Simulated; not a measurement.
# Bi2Au3Cl8S2, r2SCAN: a self-consistent calculation at fixed positions

Program: an electronic-structure code (development build), plane waves with its own PAW datasets. The cell is a known structure type with other elements put in, at an estimated volume. It was generated, and needn't be a real material.

## Input

Lengths are in Å, energies in eV and positions fractional. Keys for the starting density, mixing and convergence are left out.

```yaml
crystal:
  lattice:
    - [0.0, 7.158447, 0.0]
    - [6.271817, -3.579223, 0.0]
    - [4.025813, 0.0, -8.025367]
  atoms:
    - { symbol: Bi, position: [0.12713, 0.25426, 0.57378] }
    - { symbol: Bi, position: [0.87287, 0.74574, 0.42622] }
    - { symbol: Au, position: [0.5, 0.5, 0.0] }
    - { symbol: Au, position: [0.0, 0.5, 0.0] }
    - { symbol: Au, position: [0.5, 0.0, 0.0] }
    - { symbol: Cl, position: [0.7562, 0.0, 0.5] }
    - { symbol: Cl, position: [0.2438, 0.0, 0.5] }
    - { symbol: Cl, position: [0.45995, 0.3861, 0.71297] }
    - { symbol: Cl, position: [0.07385, 0.6139, 0.28703] }
    - { symbol: Cl, position: [0.54005, 0.6139, 0.28703] }
    - { symbol: Cl, position: [0.92615, 0.3861, 0.71297] }
    - { symbol: Cl, position: [0.95081, 0.90162, 0.8506] }
    - { symbol: Cl, position: [0.04919, 0.09838, 0.1494] }
    - { symbol: S, position: [0.62487, 0.24974, 0.1249] }
    - { symbol: S, position: [0.37513, 0.75026, 0.8751] }
kpoints:
  mp_grid: { grid: [3, 3, 3], shift: [0.0, 0.5, 0.0] }
magnetization:
  spin_polarized: false
scf:
  occupations: { method: gaussian, width: 0.0255 }
  lower_state_search: "off"
hamiltonian:
  pseudopotentials: { kind: paw }
  xc: r2scan
basis:
  ecutwfc: 500
```

## Result

- Free energy: -74800.1839 eV per cell, -4986.6789 eV per atom (its zero depends on the PAW datasets)
- Energy extrapolated to zero smearing: -74800.1812 eV per cell
- Valence electrons: 155
- k-points at the start of the run: 10
- Spin: not polarised

Electrons near each atom are the smooth valence density's integral over a sphere (radii in Å: Bi 1.40, Au 1.40, Cl 1.28, S 1.32). The spheres may overlap, only waves up to 11 Å⁻¹ are summed, and the values aren't ionic charges.

| Atom | Electrons |
|---|---|
| Bi 1 | 12.66 |
| Bi 2 | 12.66 |
| Au 3 | 17.82 |
| Au 4 | 17.82 |
| Au 5 | 17.88 |
| Cl 6 | 6.26 |
| Cl 7 | 6.26 |
| Cl 8 | 6.21 |
| Cl 9 | 6.21 |
| Cl 10 | 6.21 |
| Cl 11 | 6.21 |
| Cl 12 | 6.23 |
| Cl 13 | 6.23 |
| S 14 | 5.54 |
| S 15 | 5.54 |

Long-wave Fourier components of the smooth valence density, as its integral over the cell times exp(-iG·r), in electrons:

| h k l | d, Å | Re | Im |
|---|---|---|---|
| 0 0 1 | 8.025 | 25.4 | 0.00 |
| 0 1 1 | 6.040 | -4.33 | 0.00 |
| 1 0 0 | 6.034 | 4.33 | 0.00 |
| 1 -1 0 | 6.034 | 4.33 | 0.00 |
| 0 1 0 | 5.606 | -13.2 | 0.00 |
| 1 0 1 | 5.502 | -22.2 | 0.00 |
| 1 -1 -1 | 5.502 | -22.2 | 0.00 |
| 1 0 -1 | 4.345 | -32.8 | 0.00 |
| 1 -1 1 | 4.345 | -32.8 | 0.00 |
| 0 1 2 | 4.301 | -29.8 | 0.00 |
| 0 0 2 | 4.013 | 44.2 | 0.00 |
| 0 1 -1 | 3.855 | -25.9 | 0.00 |
| 1 0 2 | 3.789 | -15.2 | 0.00 |
| 1 -1 -2 | 3.789 | -15.2 | 0.00 |

This state isn't known to be the ground state.
